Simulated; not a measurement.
# Zr4Cu2S8, r2SCAN: a self-consistent calculation at fixed positions

Program: an electronic-structure code (development build), plane waves with its own PAW datasets. The cell is strained, with displaced atoms. It was generated, and needn't be a real material.

## Input

Lengths are in Å, energies in eV and positions fractional. Keys for the starting density, mixing and convergence are left out.

```yaml
crystal:
  lattice:
    - [0.044267, 5.474254, 5.376356]
    - [5.214815, 0.105125, 5.315499]
    - [5.22264, 5.421222, 0.0973]
  atoms:
    - { symbol: Zr, position: [0.617286, 0.621626, 0.620221] }
    - { symbol: Zr, position: [0.144845, 0.607839, 0.607396] }
    - { symbol: Zr, position: [0.669868, 0.657196, 0.067083] }
    - { symbol: Zr, position: [0.626975, 0.135878, 0.597917] }
    - { symbol: Cu, position: [0.972803, 0.016295, 0.984153] }
    - { symbol: Cu, position: [0.253176, 0.252241, 0.236451] }
    - { symbol: S, position: [0.383013, 0.391821, 0.360077] }
    - { symbol: S, position: [0.402487, 0.880314, 0.87916] }
    - { symbol: S, position: [0.372588, 0.371055, 0.898501] }
    - { symbol: S, position: [0.864868, 0.371187, 0.858848] }
    - { symbol: S, position: [0.861836, 0.358012, 0.378068] }
    - { symbol: S, position: [0.893503, 0.871962, 0.877775] }
    - { symbol: S, position: [0.367803, 0.902675, 0.339716] }
    - { symbol: S, position: [0.88231, 0.868788, 0.371194] }
kpoints:
  mp_grid: { grid: [3, 3, 3], shift: [0.5, 0.0, 0.5] }
magnetization:
  spin_polarized: false
scf:
  occupations: { method: gaussian, width: 0.0295 }
  lower_state_search: "off"
hamiltonian:
  pseudopotentials: { kind: paw }
  xc: r2scan
total_charge: -2
basis:
  ecutwfc: 500
```

## Result

- Free energy: -37289.4125 eV per cell, -2663.5295 eV per atom (its zero depends on the PAW datasets)
- Energy extrapolated to zero smearing: -37289.4104 eV per cell
- Valence electrons: 136
- k-points at the start of the run: 14
- Spin: not polarised

Electrons near each atom are the smooth valence density's integral over a sphere (radii in Å: Zr 1.40, Cu 1.40, S 1.32). The spheres may overlap, only waves up to 11 Å⁻¹ are summed, and the values aren't ionic charges.

| Atom | Electrons |
|---|---|
| Zr 1 | 9.95 |
| Zr 2 | 10.02 |
| Zr 3 | 10.17 |
| Zr 4 | 10.10 |
| Cu 5 | 18.97 |
| Cu 6 | 19.07 |
| S 7 | 5.54 |
| S 8 | 5.52 |
| S 9 | 5.63 |
| S 10 | 5.60 |
| S 11 | 5.57 |
| S 12 | 5.73 |
| S 13 | 5.55 |
| S 14 | 5.50 |

Long-wave Fourier components of the smooth valence density, as its integral over the cell times exp(-iG·r), in electrons:

| h k l | d, Å | Re | Im |
|---|---|---|---|
| 1 1 1 | 6.207 | 1.94 | 6.66 |
| 1 0 0 | 6.138 | 3.73 | 0.26 |
| 0 0 1 | 6.059 | 6.79 | -2.83 |
| 0 1 0 | 6.048 | 4.43 | -6.52 |
| 1 0 1 | 5.393 | -2.02 | 3.49 |
| 1 1 0 | 5.295 | -2.03 | 3.00 |
| 0 1 1 | 5.196 | 0.54 | -1.18 |
| 2 1 1 | 3.836 | 30.8 | 5.39 |
| 1 1 2 | 3.760 | 30.5 | 9.95 |
| 1 -1 0 | 3.724 | 31.2 | 4.11 |
| 0 1 -1 | 3.724 | 32.7 | 1.78 |
| 1 2 1 | 3.721 | 30.9 | 0.13 |
| 1 0 -1 | 3.696 | 32.9 | 2.62 |
| 2 1 2 | 3.273 | 23.2 | -16.3 |

This state isn't known to be the ground state.
